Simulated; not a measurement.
# Sc3SnB, HSE06: a self-consistent calculation at fixed positions

Program: an electronic-structure code (development build), plane waves with its own PAW datasets. The cell is strained, with displaced atoms. It was generated, and needn't be a real material.

## Input

Lengths are in Å, energies in eV and positions fractional. Keys for the starting density, mixing and convergence are left out.

```yaml
crystal:
  lattice:
    - [4.458804, 0.007699, -0.003533]
    - [0.007699, 4.467256, -0.011155]
    - [-0.003533, -0.011155, 4.51511]
  atoms:
    - { symbol: Sc, position: [0.991693, 0.482757, 0.535778] }
    - { symbol: Sc, position: [0.508865, 0.014442, 0.503711] }
    - { symbol: Sc, position: [0.527766, 0.529157, 0.966719] }
    - { symbol: Sn, position: [0.04559, 0.017555, 0.026684] }
    - { symbol: B, position: [0.485402, 0.489553, 0.493801] }
kpoints:
  mp_grid: { grid: [2, 2, 2], shift: [0, 0, 0] }
magnetization:
  spin_polarized: false
scf:
  occupations: { method: fermi_dirac }
hamiltonian:
  pseudopotentials: { kind: paw }
  xc: hse06
basis:
  ecutwfc: 420
```

## Result

The hybrid ran on the mesh above. Its free energy and density were then corrected to a 4×4×4 mesh, by adding the change that a PBE run showed between the two meshes.

- Free energy: -12594.7632 eV per cell, -2518.9526 eV per atom (its zero depends on the PAW datasets)
- Valence electrons: 50
- k-points at the start of the run: 8
- Spin: not polarised

Electrons near each atom are the smooth valence density's integral over a sphere (radii in Å: Sc 1.40, Sn 1.40, B 1.15). The spheres may overlap, only waves up to 11 Å⁻¹ are summed, and the values aren't ionic charges.

| Atom | Electrons |
|---|---|
| Sc 1 | 9.76 |
| Sc 2 | 9.77 |
| Sc 3 | 9.75 |
| Sn 4 | 12.42 |
| B 5 | 3.18 |

Long-wave Fourier components of the smooth valence density, as its integral over the cell times exp(-iG·r), in electrons:

| h k l | d, Å | Re | Im |
|---|---|---|---|
| 0 0 1 | 4.515 | -0.02 | 1.92 |
| 0 1 0 | 4.467 | 0.19 | -1.50 |
| 1 0 0 | 4.459 | -0.21 | -0.93 |
| 0 1 -1 | 3.183 | 3.93 | 5.72 |
| 1 0 -1 | 3.175 | 4.48 | -0.45 |
| 1 0 1 | 3.170 | 2.96 | -3.23 |
| 0 1 1 | 3.168 | 3.43 | -2.39 |
| 1 1 0 | 3.161 | 2.83 | -5.43 |
| 1 -1 0 | 3.150 | 3.61 | -1.30 |
| 1 1 -1 | 2.595 | 21.0 | -3.34 |
| 1 -1 1 | 2.587 | 21.6 | -2.68 |
| 1 1 1 | 2.584 | 21.1 | -6.07 |
| 1 -1 -1 | 2.581 | 22.1 | 0.09 |
| 0 0 2 | 2.257 | 19.8 | -2.44 |

This state isn't known to be the ground state.
